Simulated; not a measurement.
# Ge2Mn2Yb, LDA: a self-consistent calculation at fixed positions

Program: an electronic-structure code (development build), plane waves with its own PAW datasets. The cell is strained, with displaced atoms. It was generated, and needn't be a real material.

## Input

Lengths are in Å, energies in eV and positions fractional. Keys for the starting density, mixing and convergence are left out.

```yaml
crystal:
  lattice:
    - [-0.048534, 4.050226, 0.010043]
    - [4.142182, -0.048534, 0.003691]
    - [2.04183, 1.987258, -5.539572]
  atoms:
    - { symbol: Ge, position: [0.377013, 0.40942, 0.254677] }
    - { symbol: Ge, position: [0.632243, 0.634852, 0.726452] }
    - { symbol: Mn, position: [0.715219, 0.209064, 0.508377] }
    - { symbol: Mn, position: [0.213459, 0.770334, 0.484327] }
    - { symbol: Yb, position: [0.968382, 0.032466, 0.940696] }
kpoints:
  mp_grid: { grid: [5, 5, 3], shift: [0.0, 0.5, 0.5] }
magnetization:
  spin_polarized: false
scf:
  occupations: { method: fermi_dirac, width: 0.1184 }
  lower_state_search: "off"
hamiltonian:
  pseudopotentials: { kind: paw }
  xc: lda
basis:
  ecutwfc: 420
```

## Result

- Free energy: -29675.0463 eV per cell, -5935.0093 eV per atom (its zero depends on the PAW datasets)
- Energy extrapolated to zero smearing: -29674.8033 eV per cell
- Valence electrons: 82
- k-points at the start of the run: 38
- Spin: not polarised

Electrons near each atom are the smooth valence density's integral over a sphere (radii in Å: Ge 1.40, Mn 1.40, Yb 1.40). The spheres may overlap, only waves up to 11 Å⁻¹ are summed, and the values aren't ionic charges.

| Atom | Electrons |
|---|---|
| Ge 1 | 13.12 |
| Ge 2 | 13.31 |
| Mn 3 | 14.67 |
| Mn 4 | 14.64 |
| Yb 5 | 21.98 |

Long-wave Fourier components of the smooth valence density, as its integral over the cell times exp(-iG·r), in electrons:

| h k l | d, Å | Re | Im |
|---|---|---|---|
| 0 0 1 | 5.546 | -9.31 | 6.92 |
| 0 1 0 | 3.882 | 6.32 | -1.17 |
| 0 1 1 | 3.877 | 2.91 | 3.91 |
| 1 0 0 | 3.810 | 3.11 | 4.16 |
| 1 0 1 | 3.798 | -0.58 | 9.13 |
| 1 -1 0 | 2.930 | 13.9 | 5.25 |
| 1 1 1 | 2.862 | 14.3 | -2.51 |
| 0 0 2 | 2.773 | 12.8 | 9.31 |
| 0 1 -1 | 2.761 | 20.8 | -11.3 |
| 0 1 2 | 2.756 | 30.1 | 7.77 |
| 1 0 -1 | 2.737 | 30.8 | -3.67 |
| 1 0 2 | 2.724 | 26.7 | 14.6 |
| 1 -1 -1 | 2.593 | 30.2 | 2.84 |
| 1 -1 1 | 2.588 | 28.5 | 13.7 |

This state isn't known to be the ground state.
